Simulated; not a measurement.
# Dy2Ag2Te6Zn2, r2SCAN: a self-consistent calculation at fixed positions

Program: an electronic-structure code (development build), plane waves with its own PAW datasets. The cell is a known structure type with other elements put in, at an estimated volume. It was generated, and needn't be a real material.

## Input

Lengths are in Å, energies in eV and positions fractional. Keys for the starting density, mixing and convergence are left out.

```yaml
crystal:
  lattice:
    - [4.050441, 0.0, 0.0]
    - [2.02522, -7.735006, 0.0]
    - [0.0, 0.0, -10.704498]
  atoms:
    - { symbol: Dy, position: [0.0, 0.0, 0.0] }
    - { symbol: Dy, position: [0.0, 0.0, 0.5] }
    - { symbol: Ag, position: [0.74096, 0.51808, 0.75] }
    - { symbol: Ag, position: [0.25904, 0.48192, 0.25] }
    - { symbol: Te, position: [0.38134, 0.23732, 0.94178] }
    - { symbol: Te, position: [0.61866, 0.76268, 0.44178] }
    - { symbol: Te, position: [0.61866, 0.76268, 0.05822] }
    - { symbol: Te, position: [0.38134, 0.23732, 0.55822] }
    - { symbol: Te, position: [0.05468, 0.89064, 0.75] }
    - { symbol: Te, position: [0.94532, 0.10936, 0.25] }
    - { symbol: Zn, position: [0.4601, 0.0798, 0.75] }
    - { symbol: Zn, position: [0.5399, 0.9202, 0.25] }
kpoints:
  mp_grid: { grid: [5, 3, 2], shift: [0.5, 0.5, 0.0] }
magnetization:
  spin_polarized: false
scf:
  occupations: { method: cold, width: 0.2434 }
hamiltonian:
  pseudopotentials: { kind: paw }
  xc: r2scan
basis:
  ecutwfc: 500
```

## Result

- Free energy: -85058.5287 eV per cell, -7088.2107 eV per atom (its zero depends on the PAW datasets)
- Energy extrapolated to zero smearing: -85058.4249 eV per cell
- Valence electrons: 198
- k-points at the start of the run: 16
- Spin: not polarised

Electrons near each atom are the smooth valence density's integral over a sphere (radii in Å: Dy 1.40, Ag 1.40, Te 1.40, Zn 1.40). The spheres may overlap, only waves up to 11 Å⁻¹ are summed, and the values aren't ionic charges.

| Atom | Electrons |
|---|---|
| Dy 1 | 18.15 |
| Dy 2 | 18.15 |
| Ag 3 | 17.70 |
| Ag 4 | 17.70 |
| Te 5 | 14.36 |
| Te 6 | 14.36 |
| Te 7 | 14.36 |
| Te 8 | 14.36 |
| Te 9 | 14.41 |
| Te 10 | 14.41 |
| Zn 11 | 11.82 |
| Zn 12 | 11.82 |

Long-wave Fourier components of the smooth valence density, as its integral over the cell times exp(-iG·r), in electrons:

| h k l | d, Å | Re | Im |
|---|---|---|---|
| 0 1 0 | 7.735 | 48.3 | 0.00 |
| 0 1 1 | 6.269 | 8.82 | 0.00 |
| 0 1 -1 | 6.269 | -8.82 | 0.00 |
| 0 0 2 | 5.352 | -7.09 | 0.00 |
| 0 1 2 | 4.401 | 28.5 | 0.00 |
| 0 1 -2 | 4.401 | 28.5 | 0.00 |
| 1 0 0 | 3.918 | -2.63 | 0.00 |
| 1 1 0 | 3.918 | -2.63 | 0.00 |
| 0 2 0 | 3.868 | 27.6 | 0.00 |
| 1 0 1 | 3.680 | -5.70 | 0.00 |
| 1 0 -1 | 3.680 | 5.70 | 0.00 |
| 1 1 1 | 3.680 | 5.70 | 0.00 |
| 1 1 -1 | 3.680 | -5.70 | 0.00 |
| 0 2 1 | 3.637 | 2.98 | 0.00 |

This state isn't known to be the ground state.
